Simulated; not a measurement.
# Fe2Ti, r2SCAN: a self-consistent calculation at fixed positions

Program: an electronic-structure code (development build), plane waves with its own PAW datasets. The cell is a crystal's, with a point defect. It was generated, and needn't be a real material.

## Input

Lengths are in Å, energies in eV and positions fractional. Keys for the starting density, mixing and convergence are left out.

```yaml
crystal:
  lattice:
    - [0.025082, 3.060111, 3.034334]
    - [3.106207, -0.00889, 3.068306]
    - [3.111037, 3.098914, -0.013721]
  atoms:
    - { symbol: Fe, position: [0.246342, 0.241509, 0.25515] }
    - { symbol: Fe, position: [0.731753, 0.73136, 0.75239] }
    - { symbol: Ti, position: [0.496221, 0.495309, 0.52718] }
kpoints:
  mp_grid: { grid: [5, 5, 5], shift: [0.0, 0.0, 0.0] }
magnetization:
  spin_polarized: false
scf:
  occupations: { method: fermi_dirac }
  lower_state_search: "off"
hamiltonian:
  pseudopotentials: { kind: paw }
  xc: r2scan
basis:
  ecutwfc: 500
```

## Result

- Free energy: -11470.8613 eV per cell, -3823.6204 eV per atom (its zero depends on the PAW datasets)
- Energy extrapolated to zero smearing: -11470.7340 eV per cell
- Valence electrons: 44
- k-points at the start of the run: 63
- Spin: not polarised

Electrons near each atom are the smooth valence density's integral over a sphere (radii in Å: Fe 1.40, Ti 1.40). The spheres may overlap, only waves up to 11 Å⁻¹ are summed, and the values aren't ionic charges.

| Atom | Electrons |
|---|---|
| Fe 1 | 15.33 |
| Fe 2 | 15.34 |
| Ti 3 | 10.82 |

Long-wave Fourier components of the smooth valence density, as its integral over the cell times exp(-iG·r), in electrons:

| h k l | d, Å | Re | Im |
|---|---|---|---|
| 0 0 1 | 3.578 | -8.26 | 1.40 |
| 0 1 0 | 3.570 | -8.95 | -0.30 |
| 1 1 1 | 3.556 | -5.91 | 1.25 |
| 1 0 0 | 3.518 | -9.20 | -0.27 |
| 0 1 1 | 3.096 | -15.8 | -2.51 |
| 1 0 1 | 3.084 | -15.8 | -2.16 |
| 1 1 0 | 3.058 | -15.4 | -3.15 |
| 1 1 2 | 2.196 | 23.2 | 0.42 |
| 0 1 -1 | 2.188 | 23.4 | 3.05 |
| 1 2 1 | 2.183 | 23.0 | 3.40 |
| 1 -1 0 | 2.174 | 23.5 | -0.33 |
| 1 0 -1 | 2.168 | 23.2 | 2.70 |
| 2 1 1 | 2.155 | 22.7 | 3.04 |
| 1 0 2 | 1.871 | -3.09 | 1.38 |

This state isn't known to be the ground state.
